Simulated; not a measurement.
# Au4Er2Si4, PBE +U: a self-consistent calculation at fixed positions

Program: an electronic-structure code (development build), plane waves with its own PAW datasets. The cell matches entry 1510395 of the Crystallography Open Database, at 0.986 times its volume per atom.

## Input

Lengths are in Å, energies in eV and positions fractional. Keys for the starting density, mixing and convergence are left out.

```yaml
crystal:
  lattice:
    - [0.0, 0.0, 10.12126253]
    - [4.22366157, 0.0, 0.0]
    - [0.0, 4.22366157, 0.0]
  atoms:
    - { symbol: Au, position: [0.25, 0.0, 0.5] }
    - { symbol: Au, position: [0.75, 0.5, 0.0] }
    - { symbol: Au, position: [0.25, 0.5, 0.0] }
    - { symbol: Au, position: [0.75, 0.0, 0.5] }
    - { symbol: Er, position: [0.0, 0.0, 0.0] }
    - { symbol: Er, position: [0.5, 0.5, 0.5] }
    - { symbol: Si, position: [0.39, 0.0, 0.0] }
    - { symbol: Si, position: [0.89, 0.5, 0.5] }
    - { symbol: Si, position: [0.11, 0.5, 0.5] }
    - { symbol: Si, position: [0.61, 0.0, 0.0] }
kpoints:
  mp_grid: { grid: [2, 4, 4], shift: [0.0, 0.0, 0.0] }
magnetization:
  spin_polarized: true
scf:
  occupations: { method: gaussian, width: 0.0262 }
hamiltonian:
  pseudopotentials: { kind: paw }
  xc: pbe
  hubbard:
    projectors: all-electron-ortho-atomic
    sites: [{ species: Er, l: f, u_eff: 6.97 }]
basis:
  ecutwfc: 420
```

## Result

- Free energy: -79318.7260 eV per cell, -7931.8726 eV per atom (its zero depends on the PAW datasets)
- Energy extrapolated to zero smearing: -79318.7250 eV per cell
- Valence electrons: 136
- k-points at the start of the run: 20 (the crystal's symmetry wasn't imposed)
- Spin: collinear
- Total spin moment of the cell: about 5.9 μB

Electrons near each atom are the smooth valence density's integral over a sphere (radii in Å: Au 1.40, Er 1.40, Si 1.40). The spheres may overlap, only waves up to 11 Å⁻¹ are summed, and the values aren't ionic charges. The spin moments are the program's own, from other spheres that don't overlap.

| Atom | Electrons | Spin moment, μB |
|---|---|---|
| Au 1 | 18.07 | -0.01 |
| Au 2 | 18.07 | -0.01 |
| Au 3 | 18.07 | -0.01 |
| Au 4 | 18.07 | -0.01 |
| Er 5 | 19.74 | 3.01 |
| Er 6 | 19.74 | 3.01 |
| Si 7 | 3.72 | -0.01 |
| Si 8 | 3.72 | -0.01 |
| Si 9 | 3.72 | -0.01 |
| Si 10 | 3.72 | -0.01 |

Long-wave Fourier components of the smooth valence density, as the integral over the cell of the density times exp(-iG·r), in electrons:

| h k l | d, Å | Re | Im |
|---|---|---|---|
| 2 0 0 | 5.061 | -24.6 | 0.00 |
| 1 0 1 | 3.898 | 27.3 | 0.00 |
| 1 0 -1 | 3.898 | 27.3 | 0.00 |
| 1 1 0 | 3.898 | 27.3 | 0.00 |
| 1 -1 0 | 3.898 | 27.3 | 0.00 |
| 0 1 1 | 2.987 | -13.9 | 0.00 |
| 0 1 -1 | 2.987 | -13.9 | 0.00 |
| 3 0 1 | 2.636 | 27.2 | 0.00 |
| 3 0 -1 | 2.636 | 27.2 | 0.00 |
| 3 1 0 | 2.636 | 27.2 | 0.00 |
| 3 -1 0 | 2.636 | 27.2 | 0.00 |
| 2 1 1 | 2.572 | 66.1 | 0.00 |
| 2 1 -1 | 2.572 | 66.1 | 0.00 |
| 2 -1 1 | 2.572 | 66.1 | 0.00 |

This state isn't known to be the ground state. An open f shell has many self-consistent states, and a run often ends in a higher one.
